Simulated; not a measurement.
# Cu, PBE: a self-consistent calculation at fixed positions

Program: an electronic-structure code (development build), plane waves with its own PAW datasets. The system is an isolated atom, molecule or cluster in a periodic box.

## Input

Lengths are in Å, energies in eV and positions fractional. Keys for the starting density, mixing and convergence are left out.

```yaml
crystal:
  lattice:
    - [7.058898, 0.0, 0.0]
    - [0.0, 6.635676, 0.0]
    - [0.0, 0.0, 9.548693]
  atoms:
    - { symbol: Cu, position: [0.955031, 0.961569, 0.037331] }
kpoints:
  mp_grid: { grid: [1, 1, 1], shift: [0.0, 0.0, 0.0] }
magnetization:
  spin_polarized: false
scf:
  occupations: { method: fermi_dirac }
  lower_state_search: "off"
hamiltonian:
  pseudopotentials: { kind: paw }
  xc: pbe
basis:
  ecutwfc: 420
```

## Result

- Free energy: -6621.6393 eV per cell, -6621.6393 eV per atom (its zero depends on the PAW datasets)
- Energy extrapolated to zero smearing: -6621.5553 eV per cell
- Valence electrons: 19
- k-points at the start of the run: 1
- Spin: not polarised

Electrons near each atom are the smooth valence density's integral over a sphere (radii in Å: Cu 1.40). The spheres may overlap, only waves up to 11 Å⁻¹ are summed, and the values aren't ionic charges.

| Atom | Electrons |
|---|---|
| Cu 1 | 17.89 |

Long-wave Fourier components of the smooth valence density, as its integral over the cell times exp(-iG·r), in electrons:

| h k l | d, Å | Re | Im |
|---|---|---|---|
| 0 0 1 | 9.549 | 17.9 | -4.27 |
| 1 0 0 | 7.059 | 17.2 | 4.99 |
| 0 1 0 | 6.636 | 17.3 | 4.25 |
| 1 0 1 | 5.676 | 17.4 | 0.83 |
| 1 0 -1 | 5.676 | 15.1 | 8.60 |
| 0 1 1 | 5.449 | 17.3 | 0.12 |
| 0 1 -1 | 5.449 | 15.4 | 7.92 |
| 1 1 0 | 4.835 | 14.6 | 8.45 |
| 1 -1 0 | 4.835 | 16.9 | 0.69 |
| 0 0 2 | 4.774 | 15.1 | -7.63 |
| 1 1 1 | 4.313 | 15.8 | 4.70 |
| 1 1 -1 | 4.313 | 12.0 | 11.3 |
| 1 -1 1 | 4.313 | 16.2 | -3.17 |
| 1 -1 -1 | 4.313 | 15.8 | 4.48 |

This state isn't known to be the ground state.
